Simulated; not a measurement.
# O6Co2Cs2, r2SCAN: a self-consistent calculation at fixed positions

Program: an electronic-structure code (development build), plane waves with its own PAW datasets. The cell is a known structure type with other elements put in, then strained and with its atoms displaced. It was generated, and needn't be a real material.

## Input

Lengths are in Å, energies in eV and positions fractional. Keys for the starting density, mixing and convergence are left out.

```yaml
crystal:
  lattice:
    - [2.92708, 5.018962, 0.021523]
    - [-2.906269, 5.006947, -0.012195]
    - [0.028385, 0.004534, 4.968347]
  atoms:
    - { symbol: O, position: [0.29878, 0.853776, 0.499733] }
    - { symbol: O, position: [0.848168, 0.852548, 0.507509] }
    - { symbol: O, position: [0.85992, 0.292861, 0.501462] }
    - { symbol: Co, position: [0.995549, 0.001365, 0.253389] }
    - { symbol: Co, position: [0.002672, 0.994303, 0.744073] }
    - { symbol: Cs, position: [0.344857, 0.324006, 0.510916] }
    - { symbol: Cs, position: [0.668445, 0.674581, 0.016961] }
    - { symbol: O, position: [0.699855, 0.155406, 0.999508] }
    - { symbol: O, position: [0.153717, 0.146016, 0.985183] }
    - { symbol: O, position: [0.150065, 0.708757, 0.996333] }
kpoints:
  mp_grid: { grid: [4, 4, 4], shift: [0.0, 0.5, 0.0] }
magnetization:
  spin_polarized: false
scf:
  occupations: { method: fermi_dirac }
  lower_state_search: "off"
hamiltonian:
  pseudopotentials: { kind: paw }
  xc: r2scan
basis:
  ecutwfc: 500
```

## Result

- Free energy: -25040.2539 eV per cell, -2504.0254 eV per atom (its zero depends on the PAW datasets)
- Energy extrapolated to zero smearing: -25040.0607 eV per cell
- Valence electrons: 88
- k-points at the start of the run: 32
- Spin: not polarised

Electrons near each atom are the smooth valence density's integral over a sphere (radii in Å: O 0.95, Co 1.39, Cs 1.40). The spheres may overlap, only waves up to 11 Å⁻¹ are summed, and the values aren't ionic charges.

| Atom | Electrons |
|---|---|
| O 1 | 5.53 |
| O 2 | 5.54 |
| O 3 | 5.54 |
| Co 4 | 17.49 |
| Co 5 | 17.72 |
| Cs 6 | 6.72 |
| Cs 7 | 6.72 |
| O 8 | 5.52 |
| O 9 | 5.51 |
| O 10 | 5.54 |

Long-wave Fourier components of the smooth valence density, as its integral over the cell times exp(-iG·r), in electrons:

| h k l | d, Å | Re | Im |
|---|---|---|---|
| 1 0 0 | 5.051 | 33.0 | 0.16 |
| 0 1 0 | 5.033 | 34.4 | 0.23 |
| 1 1 0 | 5.013 | 33.2 | 0.40 |
| 0 0 1 | 4.968 | -0.89 | 0.71 |
| 1 0 1 | 3.561 | 0.59 | 0.96 |
| 0 1 -1 | 3.552 | -1.12 | 0.43 |
| 1 1 1 | 3.532 | -1.00 | -0.47 |
| 1 1 -1 | 3.526 | -0.12 | -0.41 |
| 1 0 -1 | 3.523 | -2.23 | -0.17 |
| 0 1 1 | 3.520 | -0.80 | 1.20 |
| 1 -1 0 | 2.917 | 22.3 | -0.60 |
| 2 1 0 | 2.905 | 22.0 | -0.19 |
| 1 2 0 | 2.895 | 22.2 | 0.47 |
| 1 -1 1 | 2.528 | 0.23 | -0.23 |

This state isn't known to be the ground state.
